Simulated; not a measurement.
# InLu3N, a composed functional: a self-consistent calculation at fixed positions

Program: an electronic-structure code (development build), plane waves with its own PAW datasets. The cell matches entry 1533904 of the Crystallography Open Database, at 1.027 times its volume per atom.

## Input

Lengths are in Å, energies in eV and positions fractional. Keys for the starting density, mixing and convergence are left out.

```yaml
crystal:
  lattice:
    - [4.712932, 0.0, 0.0]
    - [0.0, 4.712932, 0.0]
    - [0.0, 0.0, 4.712932]
  atoms:
    - { symbol: In, position: [0.0, 0.0, 0.0] }
    - { symbol: Lu, position: [0.5, 0.5, 0.0] }
    - { symbol: Lu, position: [0.0, 0.5, 0.5] }
    - { symbol: Lu, position: [0.5, 0.0, 0.5] }
    - { symbol: "N", position: [0.5, 0.5, 0.5] }
kpoints:
  mp_grid: { grid: [4, 4, 4], shift: [0.0, 0.0, 0.0] }
magnetization:
  spin_polarized: false
scf:
  occupations: { method: fermi_dirac }
  lower_state_search: "off"
hamiltonian:
  pseudopotentials: { kind: paw }
  xc: { exchange: { pbe: 0.54, rpw86: 0.46 }, correlation: pbe }
basis:
  ecutwfc: 420
```

## Result

- Free energy: -50305.1379 eV per cell, -10061.0276 eV per atom (its zero depends on the PAW datasets)
- Energy extrapolated to zero smearing: -50305.1091 eV per cell
- Valence electrons: 93
- k-points at the start of the run: 10
- Spin: not polarised

Electrons near each atom are the smooth valence density's integral over a sphere (radii in Å: In 1.40, Lu 1.40, N 1.02). The spheres may overlap, only waves up to 11 Å⁻¹ are summed, and the values aren't ionic charges.

| Atom | Electrons |
|---|---|
| In 1 | 11.59 |
| Lu 2 | 22.99 |
| Lu 3 | 22.99 |
| Lu 4 | 22.99 |
| N 5 | 4.90 |

Long-wave Fourier components of the smooth valence density, as its integral over the cell times exp(-iG·r), in electrons:

| h k l | d, Å | Re | Im |
|---|---|---|---|
| 0 0 1 | 4.713 | -15.0 | 0.00 |
| 0 1 0 | 4.713 | -15.0 | 0.00 |
| 1 0 0 | 4.713 | -15.0 | 0.00 |
| 0 1 1 | 3.333 | -6.15 | 0.00 |
| 0 1 -1 | 3.333 | -6.15 | 0.00 |
| 1 0 1 | 3.333 | -6.15 | 0.00 |
| 1 0 -1 | 3.333 | -6.15 | 0.00 |
| 1 1 0 | 3.333 | -6.15 | 0.00 |
| 1 -1 0 | 3.333 | -6.15 | 0.00 |
| 1 1 1 | 2.721 | 52.1 | 0.00 |
| 1 1 -1 | 2.721 | 52.1 | 0.00 |
| 1 -1 1 | 2.721 | 52.1 | 0.00 |
| 1 -1 -1 | 2.721 | 52.1 | 0.00 |
| 0 0 2 | 2.357 | 52.3 | 0.00 |

This state isn't known to be the ground state.
